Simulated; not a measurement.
# Mg2Ti2O6, a composed functional: a self-consistent calculation at fixed positions

Program: an electronic-structure code (development build), plane waves with its own PAW datasets. The cell is strained, with displaced atoms. It was generated, and needn't be a real material.

## Input

Lengths are in Å, energies in eV and positions fractional. Keys for the starting density, mixing and convergence are left out.

```yaml
crystal:
  lattice:
    - [2.551652, 4.684164, 0.085151]
    - [-2.546494, 4.681186, -0.114887]
    - [-2.364878, 1.543664, 4.376526]
  atoms:
    - { symbol: Mg, position: [0.345241, 0.289033, 0.081648] }
    - { symbol: Mg, position: [0.637273, 0.728184, 0.925409] }
    - { symbol: Ti, position: [0.148578, 0.696921, 0.443693] }
    - { symbol: Ti, position: [0.861463, 0.295063, 0.568186] }
    - { symbol: O, position: [0.574881, 0.214128, 0.732737] }
    - { symbol: O, position: [0.224019, 0.831487, 0.744469] }
    - { symbol: O, position: [0.945624, 0.4955, 0.731385] }
    - { symbol: O, position: [0.438598, 0.807123, 0.254127] }
    - { symbol: O, position: [0.774763, 0.172213, 0.262304] }
    - { symbol: O, position: [0.051935, 0.500244, 0.267506] }
kpoints:
  mp_grid: { grid: [4, 5, 4], shift: [0.0, 0.5, 0.0] }
magnetization:
  spin_polarized: false
scf:
  occupations: { method: fermi_dirac }
  lower_state_search: "off"
hamiltonian:
  pseudopotentials: { kind: paw }
  xc: { exchange: r2scan, correlation: pbe }
basis:
  ecutwfc: 500
```

## Result

- Free energy: -12288.9529 eV per cell, -1228.8953 eV per atom (its zero depends on the PAW datasets)
- Energy extrapolated to zero smearing: -12288.9529 eV per cell
- Valence electrons: 80
- k-points at the start of the run: 42
- Spin: not polarised

Electrons near each atom are the smooth valence density's integral over a sphere (radii in Å: Mg 1.40, Ti 1.40, O 0.95). The spheres may overlap, only waves up to 11 Å⁻¹ are summed, and the values aren't ionic charges.

| Atom | Electrons |
|---|---|
| Mg 1 | 9.58 |
| Mg 2 | 9.45 |
| Ti 3 | 11.47 |
| Ti 4 | 11.88 |
| O 5 | 5.80 |
| O 6 | 5.77 |
| O 7 | 5.84 |
| O 8 | 5.78 |
| O 9 | 5.74 |
| O 10 | 5.84 |

Long-wave Fourier components of the smooth valence density, as the integral over the cell of the density times exp(-iG·r), in electrons:

| h k l | d, Å | Re | Im |
|---|---|---|---|
| 0 0 1 | 4.471 | -4.82 | 0.23 |
| 1 1 0 | 4.430 | 0.73 | -0.56 |
| 1 0 0 | 4.331 | 3.28 | -0.38 |
| 0 1 1 | 4.147 | 2.88 | 0.71 |
| 0 1 0 | 3.850 | -10.4 | -0.37 |
| 1 1 1 | 3.827 | -9.79 | 0.98 |
| 1 0 -1 | 3.611 | -9.91 | -0.89 |
| 1 0 1 | 2.774 | -22.5 | 0.20 |
| 1 1 -1 | 2.735 | -20.7 | -2.01 |
| 2 1 0 | 2.662 | 13.7 | 0.79 |
| 1 2 1 | 2.659 | 14.5 | -0.92 |
| 0 1 2 | 2.592 | -21.9 | 2.03 |
| 1 -1 -1 | 2.543 | 13.4 | 1.43 |
| 0 1 -1 | 2.378 | 2.62 | 0.72 |

This state isn't known to be the ground state.
